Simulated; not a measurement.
# Ca4Si4Nb4, PBE: a self-consistent calculation at fixed positions

Program: an electronic-structure code (development build), plane waves with its own PAW datasets. The cell is a known structure type with other elements put in, at an estimated volume. It was generated, and needn't be a real material.

## Input

Lengths are in Å, energies in eV and positions fractional. Keys for the starting density, mixing and convergence are left out.

```yaml
crystal:
  lattice:
    - [7.445094, 0.0, 0.0]
    - [0.0, 4.40937, 0.0]
    - [0.0, 0.0, 8.281412]
  atoms:
    - { symbol: Ca, position: [0.01945, 0.25, 0.68077] }
    - { symbol: Ca, position: [0.48055, 0.75, 0.18077] }
    - { symbol: Ca, position: [0.51945, 0.25, 0.81923] }
    - { symbol: Ca, position: [0.98055, 0.75, 0.31923] }
    - { symbol: Si, position: [0.27073, 0.25, 0.38565] }
    - { symbol: Si, position: [0.22927, 0.75, 0.88565] }
    - { symbol: Si, position: [0.77073, 0.25, 0.11435] }
    - { symbol: Si, position: [0.72927, 0.75, 0.61435] }
    - { symbol: Nb, position: [0.14423, 0.25, 0.06378] }
    - { symbol: Nb, position: [0.35577, 0.75, 0.56378] }
    - { symbol: Nb, position: [0.64423, 0.25, 0.43622] }
    - { symbol: Nb, position: [0.85577, 0.75, 0.93622] }
kpoints:
  mp_grid: { grid: [3, 4, 2], shift: [0.5, 0.5, 0.5] }
magnetization:
  spin_polarized: false
scf:
  occupations: { method: methfessel_paxton, width: 0.0116 }
  lower_state_search: "off"
hamiltonian:
  pseudopotentials: { kind: paw }
  xc: pbe
basis:
  ecutwfc: 420
```

## Result

- Free energy: -28021.4241 eV per cell, -2335.1187 eV per atom (its zero depends on the PAW datasets)
- Energy extrapolated to zero smearing: -28021.4244 eV per cell
- Valence electrons: 108
- k-points at the start of the run: 4
- Spin: not polarised

Electrons near each atom are the smooth valence density's integral over a sphere (radii in Å: Ca 1.40, Si 1.40, Nb 1.40). The spheres may overlap, only waves up to 11 Å⁻¹ are summed, and the values aren't ionic charges.

| Atom | Electrons |
|---|---|
| Ca 1 | 8.50 |
| Ca 2 | 8.50 |
| Ca 3 | 8.50 |
| Ca 4 | 8.50 |
| Si 5 | 3.33 |
| Si 6 | 3.33 |
| Si 7 | 3.33 |
| Si 8 | 3.33 |
| Nb 9 | 11.17 |
| Nb 10 | 11.17 |
| Nb 11 | 11.17 |
| Nb 12 | 11.17 |

Long-wave Fourier components of the smooth valence density, as its integral over the cell times exp(-iG·r), in electrons:

| h k l | d, Å | Re | Im |
|---|---|---|---|
| 1 0 1 | 5.537 | 11.6 | 0.00 |
| 1 0 -1 | 5.537 | 11.6 | 0.00 |
| 0 0 2 | 4.141 | 8.09 | 0.00 |
| 0 1 1 | 3.892 | 6.12 | 0.00 |
| 0 1 -1 | 3.892 | -6.12 | 0.00 |
| 2 0 0 | 3.723 | 10.8 | 0.00 |
| 1 0 2 | 3.619 | -13.8 | 0.00 |
| 1 0 -2 | 3.619 | 13.8 | 0.00 |
| 1 1 1 | 3.449 | -16.5 | 0.00 |
| 1 1 -1 | 3.449 | -16.5 | 0.00 |
| 1 -1 1 | 3.449 | 16.5 | 0.00 |
| 1 -1 -1 | 3.449 | 16.5 | 0.00 |
| 2 0 1 | 3.395 | -5.15 | 0.00 |
| 2 0 -1 | 3.395 | 5.15 | 0.00 |

This state isn't known to be the ground state.
